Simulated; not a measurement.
# In2Tl2Se4, LC-ωPBE: a self-consistent calculation at fixed positions

Program: an electronic-structure code (development build), plane waves with its own PAW datasets. The cell is strained, with displaced atoms. It was generated, and needn't be a real material.

## Input

Lengths are in Å, energies in eV and positions fractional. Keys for the starting density, mixing and convergence are left out.

```yaml
crystal:
  lattice:
    - [-4.006059, 3.984162, 3.421759]
    - [4.009092, -3.985618, 3.427054]
    - [4.037779, 4.017339, -3.423477]
  atoms:
    - { symbol: In, position: [0.753637, 0.282054, 0.503921] }
    - { symbol: In, position: [0.259043, 0.764502, 0.483448] }
    - { symbol: Tl, position: [0.245975, 0.240396, 0.006222] }
    - { symbol: Tl, position: [0.726373, 0.761317, 0.011493] }
    - { symbol: Se, position: [0.700995, 0.202185, 0.847887] }
    - { symbol: Se, position: [0.176506, 0.323048, 0.50209] }
    - { symbol: Se, position: [0.305146, 0.829823, 0.169011] }
    - { symbol: Se, position: [0.828276, 0.66509, 0.497499] }
kpoints:
  mp_grid: { grid: [2, 2, 2], shift: [0, 0, 0] }
magnetization:
  spin_polarized: false
scf:
  occupations: { method: fermi_dirac }
hamiltonian:
  pseudopotentials: { kind: paw }
  xc: lc_wpbe
basis:
  ecutwfc: 420
```

## Result

The hybrid ran on the mesh above. Its free energy and density were then corrected to a 4×4×3 mesh, by adding the change that a PBE run showed between the two meshes.

- Free energy: -55941.9611 eV per cell, -6992.7451 eV per atom (its zero depends on the PAW datasets)
- Valence electrons: 116
- k-points at the start of the run: 8
- Spin: not polarised

Electrons near each atom are the smooth valence density's integral over a sphere (radii in Å: In 1.40, Tl 1.40, Se 1.40). The spheres may overlap, only waves up to 11 Å⁻¹ are summed, and the values aren't ionic charges.

| Atom | Electrons |
|---|---|
| In 1 | 11.52 |
| In 2 | 11.48 |
| Tl 3 | 11.11 |
| Tl 4 | 11.12 |
| Se 5 | 15.06 |
| Se 6 | 15.01 |
| Se 7 | 15.20 |
| Se 8 | 15.18 |

Long-wave Fourier components of the smooth valence density, as the integral over the cell of the density times exp(-iG·r), in electrons:

| h k l | d, Å | Re | Im |
|---|---|---|---|
| 0 0 1 | 5.696 | -13.7 | -2.84 |
| 1 -1 0 | 5.652 | -12.8 | -3.46 |
| 0 1 0 | 5.218 | -2.27 | -1.48 |
| 1 0 -1 | 5.213 | 4.53 | 0.48 |
| 0 1 -1 | 5.204 | -2.20 | 1.32 |
| 1 0 0 | 5.202 | 2.25 | -0.11 |
| 1 -1 -1 | 4.023 | 9.68 | 2.93 |
| 1 -1 1 | 4.001 | 5.97 | 3.60 |
| 1 1 -1 | 3.424 | 14.9 | 0.58 |
| 0 1 1 | 3.192 | 36.4 | -3.29 |
| 1 0 -2 | 3.190 | 29.8 | 1.81 |
| 1 0 1 | 3.182 | -33.6 | 1.68 |
| 0 1 -2 | 3.182 | -31.3 | -0.69 |
| 1 -2 0 | 3.176 | -27.9 | 0.96 |

This state isn't known to be the ground state.
